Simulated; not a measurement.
# Th2, a composed functional: a self-consistent calculation at fixed positions

Program: an electronic-structure code (development build), plane waves with its own PAW datasets. The cell is a known structure type with other elements put in, then strained and with its atoms displaced. It was generated, and needn't be a real material.

## Input

Lengths are in Å, energies in eV and positions fractional. Keys for the starting density, mixing and convergence are left out.

```yaml
crystal:
  lattice:
    - [2.085001, 3.64618, 0.00026]
    - [-2.073234, 3.639386, 0.030192]
    - [-0.049265, 0.028937, 6.998077]
  atoms:
    - { symbol: Th, position: [0.478619, 0.355293, 0.333941] }
    - { symbol: Th, position: [0.774639, 0.595212, 0.736158] }
kpoints:
  mp_grid: { grid: [5, 5, 3], shift: [0.5, 0.0, 0.5] }
magnetization:
  spin_polarized: false
scf:
  occupations: { method: cold, width: 0.035 }
  lower_state_search: "off"
hamiltonian:
  pseudopotentials: { kind: paw }
  xc: { exchange: { b88: 0.58, rpbe: 0.42 }, correlation: lda }
basis:
  ecutwfc: 420
```

## Result

- Free energy: -26752.4838 eV per cell, -13376.2419 eV per atom (its zero depends on the PAW datasets)
- Energy extrapolated to zero smearing: -26752.4839 eV per cell
- Valence electrons: 24
- k-points at the start of the run: 38
- Spin: not polarised

Electrons near each atom are the smooth valence density's integral over a sphere (radii in Å: Th 1.40). The spheres may overlap, only waves up to 11 Å⁻¹ are summed, and the values aren't ionic charges.

| Atom | Electrons |
|---|---|
| Th 1 | 8.43 |
| Th 2 | 8.43 |

Long-wave Fourier components of the smooth valence density, as its integral over the cell times exp(-iG·r), in electrons:

| h k l | d, Å | Re | Im |
|---|---|---|---|
| 0 0 1 | 6.997 | -5.71 | 1.28 |
| 1 1 0 | 3.643 | -0.96 | 0.71 |
| 1 0 0 | 3.616 | -4.36 | 4.46 |
| 0 1 0 | 3.606 | -7.48 | -1.17 |
| 0 0 2 | 3.499 | -7.10 | 3.35 |
| 1 1 1 | 3.242 | 5.47 | -6.36 |
| 0 1 1 | 3.227 | -3.54 | 0.23 |
| 1 0 -1 | 3.224 | 6.82 | -4.43 |
| 1 1 -1 | 3.220 | -7.05 | 3.15 |
| 1 0 1 | 3.202 | -2.52 | 4.06 |
| 0 1 -1 | 3.184 | 6.84 | 2.70 |
| 1 1 2 | 2.534 | -1.08 | 2.02 |
| 0 1 2 | 2.532 | 4.82 | -1.41 |
| 1 0 -2 | 2.525 | 0.29 | -0.11 |

This state isn't known to be the ground state.
